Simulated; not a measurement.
# Cu4Se4Cl4H4, r2SCAN: a self-consistent calculation at fixed positions

Program: an electronic-structure code (development build), plane waves with its own PAW datasets. The cell is a known structure type with other elements put in, at an estimated volume. It was generated, and needn't be a real material.

## Input

Lengths are in Å, energies in eV and positions fractional. Keys for the starting density, mixing and convergence are left out.

```yaml
crystal:
  lattice:
    - [4.071963, 0.0, 5.431767]
    - [0.0, 7.386512, 0.0]
    - [-2.904932, 0.0, 5.431767]
  atoms:
    - { symbol: Cu, position: [0.03201, 0.11772, 0.25376] }
    - { symbol: Cu, position: [0.96799, 0.61772, 0.24624] }
    - { symbol: Cu, position: [0.96799, 0.88228, 0.74624] }
    - { symbol: Cu, position: [0.03201, 0.38228, 0.75376] }
    - { symbol: Se, position: [0.8807, 0.1478, 0.6511] }
    - { symbol: Se, position: [0.1193, 0.6478, 0.8489] }
    - { symbol: Se, position: [0.1193, 0.8522, 0.3489] }
    - { symbol: Se, position: [0.8807, 0.3522, 0.1511] }
    - { symbol: Cl, position: [0.3115, 0.0907, 0.8219] }
    - { symbol: Cl, position: [0.6885, 0.5907, 0.6781] }
    - { symbol: Cl, position: [0.6885, 0.9093, 0.1781] }
    - { symbol: Cl, position: [0.3115, 0.4093, 0.3219] }
    - { symbol: H, position: [0.674, 0.128, 0.854] }
    - { symbol: H, position: [0.326, 0.628, 0.646] }
    - { symbol: H, position: [0.326, 0.872, 0.146] }
    - { symbol: H, position: [0.674, 0.372, 0.354] }
kpoints:
  mp_grid: { grid: [3, 3, 3], shift: [0.0, 0.0, 0.0] }
magnetization:
  spin_polarized: false
scf:
  occupations: { method: fermi_dirac, width: 0.048 }
  lower_state_search: "off"
hamiltonian:
  pseudopotentials: { kind: paw }
  xc: r2scan
basis:
  ecutwfc: 500
```

## Result

- Free energy: -52835.8633 eV per cell, -3302.2415 eV per atom (its zero depends on the PAW datasets)
- Energy extrapolated to zero smearing: -52835.8412 eV per cell
- Valence electrons: 172
- k-points at the start of the run: 10
- Spin: not polarised

Electrons near each atom are the smooth valence density's integral over a sphere (radii in Å: Cu 1.40, Se 1.40, Cl 1.28, H 0.66). The spheres may overlap, only waves up to 11 Å⁻¹ are summed, and the values aren't ionic charges.

| Atom | Electrons |
|---|---|
| Cu 1 | 18.92 |
| Cu 2 | 18.92 |
| Cu 3 | 18.92 |
| Cu 4 | 18.92 |
| Se 5 | 15.59 |
| Se 6 | 15.59 |
| Se 7 | 15.59 |
| Se 8 | 15.59 |
| Cl 9 | 6.17 |
| Cl 10 | 6.17 |
| Cl 11 | 6.17 |
| Cl 12 | 6.17 |
| H 13 | 0.71 |
| H 14 | 0.71 |
| H 15 | 0.71 |
| H 16 | 0.71 |

Long-wave Fourier components of the smooth valence density, as its integral over the cell times exp(-iG·r), in electrons:

| h k l | d, Å | Re | Im |
|---|---|---|---|
| 1 0 0 | 6.152 | 100 | 0.00 |
| 1 1 0 | 4.727 | 11.4 | 0.00 |
| 1 -1 0 | 4.727 | -11.4 | 0.00 |
| 0 1 1 | 4.454 | -10.6 | 0.00 |
| 0 1 -1 | 4.454 | -10.6 | 0.00 |
| 1 1 1 | 4.376 | -31.9 | 0.00 |
| 1 -1 1 | 4.376 | -31.9 | 0.00 |
| 0 2 0 | 3.693 | -0.61 | 0.00 |
| 1 2 0 | 3.167 | -6.18 | 0.00 |
| 1 -2 0 | 3.167 | -6.18 | 0.00 |
| 1 1 -1 | 3.140 | -0.88 | 0.00 |
| 1 -1 -1 | 3.140 | -0.88 | 0.00 |
| 0 2 1 | 3.080 | -10.2 | 0.00 |
| 0 2 -1 | 3.080 | 10.2 | 0.00 |

This state isn't known to be the ground state.
